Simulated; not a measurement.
# Mn2O4, r2SCAN: a self-consistent calculation at fixed positions

Program: an electronic-structure code (development build), plane waves with its own PAW datasets. The cell is a known structure type with other elements put in, at an estimated volume. It was generated, and needn't be a real material.

## Input

Lengths are in Å, energies in eV and positions fractional. Keys for the starting density, mixing and convergence are left out.

```yaml
crystal:
  lattice:
    - [4.4607967, 0.0, 0.0]
    - [0.0, 4.4607967, 0.0]
    - [0.0, 0.0, 2.93231219]
  atoms:
    - { symbol: Mn, position: [0.0, 0.0, 0.0], spin: 3.0 }
    - { symbol: Mn, position: [0.5, 0.5, 0.5], spin: -3.0 }
    - { symbol: O, position: [0.304, 0.304, 0.0] }
    - { symbol: O, position: [0.696, 0.696, 0.0] }
    - { symbol: O, position: [0.804, 0.196, 0.5] }
    - { symbol: O, position: [0.196, 0.804, 0.5] }
kpoints:
  mp_grid: { grid: [4, 4, 6], shift: [0.0, 0.0, 0.0] }
magnetization:
  spin_polarized: true
scf:
  occupations: { method: fermi_dirac, width: 0.0347 }
hamiltonian:
  pseudopotentials: { kind: paw }
  xc: r2scan
basis:
  ecutwfc: 500
```

## Result

- Free energy: -10083.8080 eV per cell, -1680.6347 eV per atom (its zero depends on the PAW datasets)
- Energy extrapolated to zero smearing: -10083.8080 eV per cell
- Valence electrons: 54
- k-points at the start of the run: 28
- Spin: collinear
- Total spin moment of the cell: about 0.0 μB

Electrons near each atom are the smooth valence density's integral over a sphere (radii in Å: Mn 1.40, O 0.95). The spheres may overlap, only waves up to 11 Å⁻¹ are summed, and the values aren't ionic charges. The spin moments are the program's own, from other spheres that don't overlap.

| Atom | Electrons | Spin moment, μB |
|---|---|---|
| Mn 1 | 15.51 | 2.48 |
| Mn 2 | 15.51 | -2.48 |
| O 3 | 5.73 | -0.03 |
| O 4 | 5.73 | -0.03 |
| O 5 | 5.73 | 0.03 |
| O 6 | 5.73 | 0.03 |

Long-wave Fourier components of the smooth valence density, as its integral over the cell times exp(-iG·r), in electrons:

| h k l | d, Å | Re | Im |
|---|---|---|---|
| 1 1 0 | 3.154 | 22.7 | 0.00 |
| 1 -1 0 | 3.154 | 22.7 | 0.00 |
| 0 1 1 | 2.450 | 12.6 | 0.00 |
| 0 1 -1 | 2.450 | 12.6 | 0.00 |
| 1 0 1 | 2.450 | 12.6 | 0.00 |
| 1 0 -1 | 2.450 | 12.6 | 0.00 |
| 0 2 0 | 2.230 | 5.77 | 0.00 |
| 2 0 0 | 2.230 | 5.77 | 0.00 |
| 1 1 1 | 2.148 | -11.8 | 0.00 |
| 1 1 -1 | 2.148 | -11.8 | 0.00 |
| 1 -1 1 | 2.148 | 11.8 | 0.00 |
| 1 -1 -1 | 2.148 | 11.8 | 0.00 |
| 1 2 0 | 1.995 | 7.16 | 0.00 |
| 1 -2 0 | 1.995 | -7.16 | 0.00 |

This state isn't known to be the ground state.
